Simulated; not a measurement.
# Ni2O6K2, r2SCAN: a self-consistent calculation at fixed positions

Program: an electronic-structure code (development build), plane waves with its own PAW datasets. The cell is a known structure type with other elements put in, at an estimated volume. It was generated, and needn't be a real material.

## Input

Lengths are in Å, energies in eV and positions fractional. Keys for the starting density, mixing and convergence are left out.

```yaml
crystal:
  lattice:
    - [3.85470866, 0.0, 0.0]
    - [0.0, 3.85470866, 0.0]
    - [0.0, 0.0, 7.83867915]
  atoms:
    - { symbol: Ni, position: [0.5, 0.5, 0.25], spin: 2.0 }
    - { symbol: Ni, position: [0.5, 0.5, 0.75], spin: 2.0 }
    - { symbol: O, position: [0.5, 0.5, 0.022] }
    - { symbol: O, position: [0.5, 0.5, 0.522] }
    - { symbol: K, position: [0.0, 0.0, 0.009] }
    - { symbol: K, position: [0.0, 0.0, 0.509] }
    - { symbol: O, position: [0.5, 0.0, 0.27] }
    - { symbol: O, position: [0.5, 0.0, 0.77] }
    - { symbol: O, position: [0.0, 0.5, 0.27] }
    - { symbol: O, position: [0.0, 0.5, 0.77] }
kpoints:
  mp_grid: { grid: [5, 5, 3], shift: [0.5, 0.5, 0.0] }
magnetization:
  spin_polarized: true
scf:
  occupations: { method: fermi_dirac }
hamiltonian:
  pseudopotentials: { kind: paw }
  xc: r2scan
basis:
  ecutwfc: 500
```

## Result

- Free energy: -18178.4941 eV per cell, -1817.8494 eV per atom (its zero depends on the PAW datasets)
- Energy extrapolated to zero smearing: -18178.3722 eV per cell
- Valence electrons: 90
- k-points at the start of the run: 38 (the crystal's symmetry wasn't imposed)
- Spin: collinear
- Total spin moment of the cell: about 6.2 μB

Electrons near each atom are the smooth valence density's integral over a sphere (radii in Å: Ni 1.38, O 0.95, K 1.40). The spheres may overlap, only waves up to 11 Å⁻¹ are summed, and the values aren't ionic charges. The spin moments are the program's own, from other spheres that don't overlap.

| Atom | Electrons | Spin moment, μB |
|---|---|---|
| Ni 1 | 18.45 | 1.18 |
| Ni 2 | 18.45 | 1.18 |
| O 3 | 5.53 | 0.61 |
| O 4 | 5.53 | 0.61 |
| K 5 | 7.90 | 0.00 |
| K 6 | 7.90 | 0.00 |
| O 7 | 5.53 | 0.52 |
| O 8 | 5.53 | 0.53 |
| O 9 | 5.53 | 0.53 |
| O 10 | 5.53 | 0.52 |

Long-wave Fourier components of the smooth valence density, as its integral over the cell times exp(-iG·r), in electrons:

| h k l | d, Å | Re | Im |
|---|---|---|---|
| 0 0 2 | 3.919 | -27.1 | 0.86 |
| 0 1 0 | 3.855 | -27.1 | 0.00 |
| 1 0 0 | 3.855 | -27.1 | 0.00 |
| 0 1 1 | 3.459 | 0.08 | -0.02 |
| 0 1 -1 | 3.459 | 0.08 | 0.02 |
| 1 0 1 | 3.459 | -0.08 | 0.02 |
| 1 0 -1 | 3.459 | -0.08 | -0.02 |
| 0 1 2 | 2.748 | 26.8 | 1.28 |
| 0 1 -2 | 2.748 | 26.8 | -1.28 |
| 1 0 2 | 2.748 | 26.8 | 1.28 |
| 1 0 -2 | 2.748 | 26.8 | -1.28 |
| 1 1 0 | 2.726 | 26.3 | 0.00 |
| 1 -1 0 | 2.726 | 26.3 | 0.00 |
| 1 1 2 | 2.238 | 4.24 | -6.16 |

This state isn't known to be the ground state.
